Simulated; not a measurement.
# NiMn3N, PBE: a self-consistent calculation at fixed positions

Program: an electronic-structure code (development build), plane waves with its own PAW datasets. The cell is strained, with displaced atoms. It was generated, and needn't be a real material.

## Input

Lengths are in Å, energies in eV and positions fractional. Keys for the starting density, mixing and convergence are left out.

```yaml
crystal:
  lattice:
    - [3.918453, -0.007432, 0.002876]
    - [-0.007432, 3.91387, -0.02236]
    - [0.002876, -0.02236, 3.934336]
  atoms:
    - { symbol: Ni, position: [0.993531, 0.957835, 0.993932] }
    - { symbol: Mn, position: [0.028288, 0.431825, 0.54939] }
    - { symbol: Mn, position: [0.487255, 0.011363, 0.458474] }
    - { symbol: Mn, position: [0.530201, 0.503783, 0.049754] }
    - { symbol: "N", position: [0.476097, 0.515885, 0.508115] }
kpoints:
  mp_grid: { grid: [5, 5, 5], shift: [0.0, 0.0, 0.5] }
magnetization:
  spin_polarized: false
scf:
  occupations: { method: fermi_dirac }
  lower_state_search: "off"
hamiltonian:
  pseudopotentials: { kind: paw }
  xc: pbe
basis:
  ecutwfc: 420
```

## Result

- Free energy: -17919.2383 eV per cell, -3583.8477 eV per atom (its zero depends on the PAW datasets)
- Energy extrapolated to zero smearing: -17919.0887 eV per cell
- Valence electrons: 68
- k-points at the start of the run: 63
- Spin: not polarised

Electrons near each atom are the smooth valence density's integral over a sphere (radii in Å: Ni 1.38, Mn 1.40, N 1.02). The spheres may overlap, only waves up to 11 Å⁻¹ are summed, and the values aren't ionic charges.

| Atom | Electrons |
|---|---|
| Ni 1 | 17.45 |
| Mn 2 | 14.98 |
| Mn 3 | 14.90 |
| Mn 4 | 14.96 |
| N 5 | 5.18 |

Long-wave Fourier components of the smooth valence density, as the integral over the cell of the density times exp(-iG·r), in electrons:

| h k l | d, Å | Re | Im |
|---|---|---|---|
| 0 0 1 | 3.934 | -0.27 | -2.38 |
| 1 0 0 | 3.918 | -0.56 | -0.80 |
| 0 1 0 | 3.914 | -0.10 | -1.19 |
| 0 1 -1 | 2.791 | 4.32 | 9.88 |
| 1 0 1 | 2.778 | 8.04 | 14.2 |
| 1 -1 0 | 2.774 | 7.61 | 0.41 |
| 1 0 -1 | 2.774 | 6.19 | -3.65 |
| 1 1 0 | 2.764 | 5.71 | -0.53 |
| 0 1 1 | 2.759 | 6.28 | 6.01 |
| 1 -1 1 | 2.277 | 29.1 | -9.86 |
| 1 1 -1 | 2.269 | 32.2 | 5.99 |
| 1 -1 -1 | 2.258 | 33.2 | -5.85 |
| 1 1 1 | 2.254 | 31.9 | 1.35 |
| 0 0 2 | 1.967 | 30.5 | -4.36 |

This state isn't known to be the ground state. Spin polarisation was switched off, and a magnetic state may lie much lower.
